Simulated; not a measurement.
# Nb3H6, a composed functional: a self-consistent calculation at fixed positions

Program: an electronic-structure code (development build), plane waves with its own PAW datasets. The cell is a slab in vacuum. It was generated, and needn't be a real material.

## Input

Lengths are in Å, energies in eV and positions fractional. Keys for the starting density, mixing and convergence are left out.

```yaml
crystal:
  lattice:
    - [3.190524, 0.0, 0.0]
    - [1.531594, 2.777341, 0.0]
    - [0.0, 0.0, 24.23514742]
  atoms:
    - { symbol: Nb, position: [0.287559, 0.313725, 0.43377026] }
    - { symbol: Nb, position: [0.651569, 0.630813, 0.54522597] }
    - { symbol: Nb, position: [0.992253, 0.933661, 0.64926972] }
    - { symbol: H, position: [0.275016, 0.28628, 0.35073028] }
    - { symbol: H, position: [0.635485, 0.624377, 0.45711862] }
    - { symbol: H, position: [0.964701, 0.971707, 0.57032196] }
    - { symbol: H, position: [0.929904, 0.981147, 0.40354415] }
    - { symbol: H, position: [0.29379, 0.31212, 0.51290541] }
    - { symbol: H, position: [0.652652, 0.627683, 0.62445694] }
kpoints:
  mp_grid: { grid: [6, 6, 1], shift: [0.5, 0.0, 0.0] }
magnetization:
  spin_polarized: false
scf:
  occupations: { method: cold, width: 0.0142 }
  lower_state_search: "off"
hamiltonian:
  pseudopotentials: { kind: paw }
  xc: { exchange: r2scan, correlation: pbe }
efield:
  axis: 3
  dipole_correction: true
  amplitude: -0.077
basis:
  ecutwfc: 500
```

## Result

- Free energy: -13784.3562 eV per cell, -1531.5951 eV per atom (its zero depends on the PAW datasets)
- Energy extrapolated to zero smearing: -13784.3560 eV per cell
- Valence electrons: 45
- k-points at the start of the run: 18
- Spin: not polarised

Electrons near each atom are the smooth valence density's integral over a sphere (radii in Å: Nb 1.40, H 0.66). The spheres may overlap, only waves up to 11 Å⁻¹ are summed, and the values aren't ionic charges.

| Atom | Electrons |
|---|---|
| Nb 1 | 11.37 |
| Nb 2 | 11.49 |
| Nb 3 | 11.23 |
| H 4 | 0.56 |
| H 5 | 0.78 |
| H 6 | 0.80 |
| H 7 | 0.70 |
| H 8 | 0.77 |
| H 9 | 0.79 |

Long-wave Fourier components of the smooth valence density, as its integral over the cell times exp(-iG·r), in electrons:

| h k l | d, Å | Re | Im |
|---|---|---|---|
| 0 0 1 | 24.235 | -36.6 | 8.32 |
| 0 0 2 | 12.118 | 17.5 | -8.88 |
| 0 0 3 | 8.078 | -0.25 | 1.47 |
| 0 0 4 | 6.059 | -6.65 | 6.73 |
| 0 0 5 | 4.847 | 4.61 | -8.29 |
| 0 0 6 | 4.039 | -1.24 | 1.96 |
| 0 0 7 | 3.462 | 2.49 | 7.13 |
| 0 0 8 | 3.029 | -8.05 | -12.5 |
| 1 0 0 | 2.794 | 1.11 | -0.46 |
| 0 1 0 | 2.777 | -1.16 | 1.18 |
| 1 0 1 | 2.776 | -3.58 | 4.46 |
| 1 0 -1 | 2.776 | 5.61 | -3.97 |
| 0 1 1 | 2.759 | -3.14 | 3.39 |
| 0 1 -1 | 2.759 | 8.99 | -4.56 |

This state isn't known to be the ground state.
